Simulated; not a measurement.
# Lu4Ge8Ir4, r2SCAN +U: a self-consistent calculation at fixed positions

Program: an electronic-structure code (development build), plane waves with its own PAW datasets. The cell is a known structure type with other elements put in, then strained and with its atoms displaced. It was generated, and needn't be a real material.

## Input

Lengths are in Å, energies in eV and positions fractional. Keys for the starting density, mixing and convergence are left out.

```yaml
crystal:
  lattice:
    - [0.000323, 8.492104, 0.008207]
    - [4.14258, 0.000157, -0.016552]
    - [2.103286, 4.238457, -7.92292]
  atoms:
    - { symbol: Lu, position: [0.802061, 0.306795, 0.40064] }
    - { symbol: Lu, position: [0.203449, 0.698324, 0.594336] }
    - { symbol: Lu, position: [0.76427, 0.498633, 0.996545] }
    - { symbol: Lu, position: [0.252474, 0.494858, 0.991764] }
    - { symbol: Ge, position: [0.922995, 0.91177, 0.15768] }
    - { symbol: Ge, position: [0.078454, 0.069349, 0.848956] }
    - { symbol: Ge, position: [0.458943, 0.297224, 0.38996] }
    - { symbol: Ge, position: [0.14708, 0.288624, 0.392929] }
    - { symbol: Ge, position: [0.543012, 0.713347, 0.597953] }
    - { symbol: Ge, position: [0.850846, 0.700104, 0.603079] }
    - { symbol: Ge, position: [0.584269, 0.077658, 0.832433] }
    - { symbol: Ge, position: [0.42659, 0.922883, 0.154274] }
    - { symbol: Ir, position: [0.393254, 0.152892, 0.700865] }
    - { symbol: Ir, position: [0.900111, 0.157136, 0.703715] }
    - { symbol: Ir, position: [0.606409, 0.846924, 0.288254] }
    - { symbol: Ir, position: [0.101087, 0.859076, 0.289695] }
kpoints:
  mp_grid: { grid: [3, 5, 3], shift: [0.0, 0.5, 0.0] }
magnetization:
  spin_polarized: false
scf:
  occupations: { method: methfessel_paxton, width: 0.0689 }
  lower_state_search: "off"
hamiltonian:
  pseudopotentials: { kind: paw }
  xc: r2scan
  hubbard:
    projectors: atomic
    sites: [{ species: Ir, l: d, u: 2.37, j: 0.53 }]
basis:
  ecutwfc: 500
```

## Result

- Free energy: -141201.4261 eV per cell, -8825.0891 eV per atom (its zero depends on the PAW datasets)
- Energy extrapolated to zero smearing: -141201.4258 eV per cell
- Valence electrons: 280
- k-points at the start of the run: 23
- Spin: not polarised

Electrons near each atom are the smooth valence density's integral over a sphere (radii in Å: Lu 1.40, Ge 1.40, Ir 1.40). The spheres may overlap, only waves up to 11 Å⁻¹ are summed, and the values aren't ionic charges.

| Atom | Electrons |
|---|---|
| Lu 1 | 23.00 |
| Lu 2 | 22.98 |
| Lu 3 | 22.77 |
| Lu 4 | 22.77 |
| Ge 5 | 13.56 |
| Ge 6 | 13.48 |
| Ge 7 | 13.51 |
| Ge 8 | 13.51 |
| Ge 9 | 13.52 |
| Ge 10 | 13.50 |
| Ge 11 | 13.28 |
| Ge 12 | 13.29 |
| Ir 13 | 16.54 |
| Ir 14 | 16.52 |
| Ir 15 | 16.55 |
| Ir 16 | 16.53 |

Eigenvalues of the Hubbard occupation matrices (for one spin):

- Ir 13 5d: 0.86 0.90 0.90 0.92 0.93
- Ir 14 5d: 0.86 0.90 0.90 0.92 0.93
- Ir 15 5d: 0.86 0.90 0.90 0.92 0.93
- Ir 16 5d: 0.86 0.90 0.90 0.92 0.93

Long-wave Fourier components of the smooth valence density, as its integral over the cell times exp(-iG·r), in electrons:

| h k l | d, Å | Re | Im |
|---|---|---|---|
| 0 0 1 | 7.918 | -21.4 | -0.14 |
| 1 0 0 | 7.490 | 7.15 | 0.47 |
| 1 0 1 | 7.478 | 8.06 | -0.31 |
| 1 0 -1 | 4.487 | -9.74 | 0.33 |
| 1 0 2 | 4.479 | -7.80 | 0.36 |
| 2 0 1 | 4.246 | -22.8 | -1.01 |
| 0 1 1 | 4.016 | 4.01 | -1.07 |
| 0 1 0 | 4.000 | 4.01 | -0.26 |
| 0 0 2 | 3.959 | 3.77 | 1.09 |
| 2 0 0 | 3.745 | -20.1 | 3.85 |
| 2 0 2 | 3.739 | -20.6 | 1.92 |
| 1 1 1 | 3.723 | -15.9 | 1.83 |
| 1 -1 0 | 3.723 | -13.8 | -0.65 |
| 1 -1 -1 | 3.380 | 13.7 | 1.93 |

This state isn't known to be the ground state.
